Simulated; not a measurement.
# Cl6KTi, a composed functional: a self-consistent calculation at fixed positions

Program: an electronic-structure code (development build), plane waves with its own PAW datasets. The cell is a crystal's, with a point defect. It was generated, and needn't be a real material.

## Input

Lengths are in Å, energies in eV and positions fractional. Keys for the starting density, mixing and convergence are left out.

```yaml
crystal:
  lattice:
    - [0.06723, 4.893472, 4.644806]
    - [4.762326, 0.030139, 4.681896]
    - [4.745574, 4.91381, 0.046892]
  atoms:
    - { symbol: Cl, position: [0.753907, 0.227375, 0.259581] }
    - { symbol: Cl, position: [0.240549, 0.766182, 0.240443] }
    - { symbol: Cl, position: [0.245913, 0.760025, 0.757732] }
    - { symbol: Cl, position: [0.772344, 0.235899, 0.750751] }
    - { symbol: Cl, position: [0.248697, 0.250208, 0.762333] }
    - { symbol: Cl, position: [0.747985, 0.757957, 0.248374] }
    - { symbol: K, position: [0.242154, 0.256861, 0.252818] }
    - { symbol: Ti, position: [0.016938, 0.00354, 0.9991] }
kpoints:
  mp_grid: { grid: [4, 4, 4], shift: [0.5, 0.5, 0.0] }
magnetization:
  spin_polarized: false
scf:
  occupations: { method: fermi_dirac }
  lower_state_search: "off"
hamiltonian:
  pseudopotentials: { kind: paw }
  xc: { exchange: { rpw86: 0.45, slater: 0.55 }, correlation: pbe }
total_charge: 1
basis:
  ecutwfc: 420
```

## Result

- Free energy: -10335.3210 eV per cell, -1291.9151 eV per atom (its zero depends on the PAW datasets)
- Energy extrapolated to zero smearing: -10335.1669 eV per cell
- Valence electrons: 62
- k-points at the start of the run: 32
- Spin: not polarised

Electrons near each atom are the smooth valence density's integral over a sphere (radii in Å: Cl 1.28, K 1.40, Ti 1.40). The spheres may overlap, only waves up to 11 Å⁻¹ are summed, and the values aren't ionic charges.

| Atom | Electrons |
|---|---|
| Cl 1 | 6.05 |
| Cl 2 | 6.07 |
| Cl 3 | 6.05 |
| Cl 4 | 6.01 |
| Cl 5 | 6.09 |
| Cl 6 | 6.00 |
| K 7 | 7.79 |
| Ti 8 | 11.25 |

Long-wave Fourier components of the smooth valence density, as its integral over the cell times exp(-iG·r), in electrons:

| h k l | d, Å | Re | Im |
|---|---|---|---|
| 1 1 1 | 5.537 | 10.9 | 5.93 |
| 0 1 0 | 5.491 | 12.1 | -7.32 |
| 0 0 1 | 5.462 | 10.6 | -7.06 |
| 1 0 0 | 5.432 | 11.5 | -8.18 |
| 1 0 1 | 4.888 | 13.2 | -1.86 |
| 0 1 1 | 4.720 | 13.0 | 0.01 |
| 1 1 0 | 4.639 | 12.7 | -1.17 |
| 1 1 2 | 3.413 | 5.34 | -1.29 |
| 1 -1 0 | 3.378 | 5.55 | 0.69 |
| 2 1 1 | 3.368 | 5.27 | -0.93 |
| 0 1 -1 | 3.362 | 5.39 | 0.58 |
| 1 2 1 | 3.339 | 5.44 | -1.25 |
| 1 0 -1 | 3.279 | 5.29 | -1.79 |
| 2 1 2 | 2.939 | 5.63 | -6.45 |

This state isn't known to be the ground state.
